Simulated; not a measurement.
# Ga2O6La2, PBEsol: a self-consistent calculation at fixed positions

Program: an electronic-structure code (development build), plane waves with its own PAW datasets. The cell matches entry 1521187 of the Crystallography Open Database, at 0.997 times its volume per atom.

## Input

Lengths are in Å, energies in eV and positions fractional. Keys for the starting density, mixing and convergence are left out.

```yaml
crystal:
  lattice:
    - [2.769023, 1.598699, 4.473679]
    - [-2.769023, 1.598699, 4.473679]
    - [0.0, -3.197387, 4.473679]
  atoms:
    - { symbol: Ga, position: [0.0, 0.0, 0.0] }
    - { symbol: Ga, position: [0.5, 0.5, 0.5] }
    - { symbol: O, position: [0.8048, 0.6952, 0.25] }
    - { symbol: O, position: [0.25, 0.8048, 0.6952] }
    - { symbol: O, position: [0.6952, 0.25, 0.8048] }
    - { symbol: O, position: [0.1952, 0.3048, 0.75] }
    - { symbol: O, position: [0.75, 0.1952, 0.3048] }
    - { symbol: O, position: [0.3048, 0.75, 0.1952] }
    - { symbol: La, position: [0.25, 0.25, 0.25] }
    - { symbol: La, position: [0.75, 0.75, 0.75] }
kpoints:
  mp_grid: { grid: [4, 4, 4], shift: [0.5, 0.5, 0.5] }
magnetization:
  spin_polarized: false
scf:
  occupations: { method: fermi_dirac }
  lower_state_search: "off"
hamiltonian:
  pseudopotentials: { kind: paw }
  xc: pbesol
basis:
  ecutwfc: 420
```

## Result

- Free energy: -23186.2689 eV per cell, -2318.6269 eV per atom (its zero depends on the PAW datasets)
- Energy extrapolated to zero smearing: -23186.2689 eV per cell
- Valence electrons: 84
- k-points at the start of the run: 10
- Spin: not polarised

Electrons near each atom are the smooth valence density's integral over a sphere (radii in Å: Ga 1.40, O 0.95, La 1.40). The spheres may overlap, only waves up to 11 Å⁻¹ are summed, and the values aren't ionic charges.

| Atom | Electrons |
|---|---|
| Ga 1 | 13.10 |
| Ga 2 | 13.10 |
| O 3 | 5.71 |
| O 4 | 5.71 |
| O 5 | 5.71 |
| O 6 | 5.71 |
| O 7 | 5.71 |
| O 8 | 5.71 |
| La 9 | 8.16 |
| La 10 | 8.16 |

Long-wave Fourier components of the smooth valence density, as its integral over the cell times exp(-iG·r), in electrons:

| h k l | d, Å | Re | Im |
|---|---|---|---|
| 0 1 1 | 3.902 | 17.7 | 0.00 |
| 1 1 0 | 3.902 | 17.7 | 0.00 |
| 1 0 1 | 3.902 | 17.7 | 0.00 |
| 0 1 -1 | 2.769 | 14.6 | 0.00 |
| 1 0 -1 | 2.769 | 14.6 | 0.00 |
| 1 -1 0 | 2.769 | 14.6 | 0.00 |
| 1 2 1 | 2.749 | 16.5 | 0.00 |
| 1 1 2 | 2.749 | 16.5 | 0.00 |
| 2 1 1 | 2.749 | 16.5 | 0.00 |
| 0 2 1 | 2.354 | -9.74 | 0.00 |
| 1 2 0 | 2.354 | 9.74 | 0.00 |
| 2 1 0 | 2.354 | -9.74 | 0.00 |
| 0 1 2 | 2.354 | 9.74 | 0.00 |
| 1 0 2 | 2.354 | -9.74 | 0.00 |

This state isn't known to be the ground state.
